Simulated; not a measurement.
# Cs2Se6Y2Tl2, a composed functional: a self-consistent calculation at fixed positions

Program: an electronic-structure code (development build), plane waves with its own PAW datasets. The cell is a known structure type with other elements put in, then strained and with its atoms displaced. It was generated, and needn't be a real material.

## Input

Lengths are in Å, energies in eV and positions fractional. Keys for the starting density, mixing and convergence are left out.

```yaml
crystal:
  lattice:
    - [4.243617, 9.1e-05, -9.8e-05]
    - [2.121635, -8.103762, -9.3e-05]
    - [0.000258, -6.1e-05, -11.200028]
  atoms:
    - { symbol: Cs, position: [0.76261, 0.496271, 0.771663] }
    - { symbol: Cs, position: [0.293502, 0.468287, 0.25002] }
    - { symbol: Se, position: [0.339547, 0.223328, 0.947666] }
    - { symbol: Se, position: [0.619268, 0.803674, 0.461046] }
    - { symbol: Se, position: [0.656523, 0.752363, 0.077204] }
    - { symbol: Se, position: [0.397279, 0.249059, 0.559485] }
    - { symbol: "Y", position: [0.957993, 0.000772, 0.011561] }
    - { symbol: "Y", position: [0.007221, 0.98497, 0.506627] }
    - { symbol: Se, position: [0.015256, 0.904117, 0.724437] }
    - { symbol: Se, position: [0.973015, 0.097595, 0.267472] }
    - { symbol: Tl, position: [0.455116, 0.095305, 0.752699] }
    - { symbol: Tl, position: [0.590873, 0.912445, 0.242769] }
kpoints:
  mp_grid: { grid: [5, 3, 2], shift: [0.0, 0.5, 0.5] }
magnetization:
  spin_polarized: false
scf:
  occupations: { method: fermi_dirac }
  lower_state_search: "off"
hamiltonian:
  pseudopotentials: { kind: paw }
  xc:
    exchange: { pbe: { weight: 1.0, kappa: 0.846, mu: 0.1333 } }
    correlation: lyp
basis:
  ecutwfc: 420
```

## Result

- Free energy: -73863.0321 eV per cell, -6155.2527 eV per atom (its zero depends on the PAW datasets)
- Energy extrapolated to zero smearing: -73862.9348 eV per cell
- Valence electrons: 162
- k-points at the start of the run: 15
- Spin: not polarised

Electrons near each atom are the smooth valence density's integral over a sphere (radii in Å: Cs 1.40, Se 1.40, Y 1.40, Tl 1.40). The spheres may overlap, only waves up to 11 Å⁻¹ are summed, and the values aren't ionic charges.

| Atom | Electrons |
|---|---|
| Cs 1 | 6.68 |
| Cs 2 | 6.68 |
| Se 3 | 15.20 |
| Se 4 | 15.24 |
| Se 5 | 15.29 |
| Se 6 | 15.08 |
| Y 7 | 8.82 |
| Y 8 | 9.07 |
| Se 9 | 15.23 |
| Se 10 | 15.18 |
| Tl 11 | 11.63 |
| Tl 12 | 11.73 |

Long-wave Fourier components of the smooth valence density, as its integral over the cell times exp(-iG·r), in electrons:

| h k l | d, Å | Re | Im |
|---|---|---|---|
| 0 0 1 | 11.200 | -3.51 | -0.77 |
| 0 1 0 | 8.104 | 56.7 | -2.11 |
| 0 1 1 | 6.566 | 8.59 | -2.73 |
| 0 1 -1 | 6.565 | -20.4 | -0.55 |
| 0 0 2 | 5.600 | -1.43 | -8.36 |
| 0 1 2 | 4.607 | 2.80 | -0.47 |
| 0 1 -2 | 4.607 | -15.0 | 2.49 |
| 1 0 0 | 4.105 | -11.7 | 5.82 |
| 1 1 0 | 4.105 | -22.9 | 8.10 |
| 0 2 0 | 4.052 | -8.85 | 6.87 |
| 1 0 1 | 3.855 | 16.7 | 0.71 |
| 1 1 1 | 3.854 | -20.9 | -4.34 |
| 1 0 -1 | 3.854 | -13.2 | 0.66 |
| 1 1 -1 | 3.854 | 8.43 | -4.93 |

This state isn't known to be the ground state.
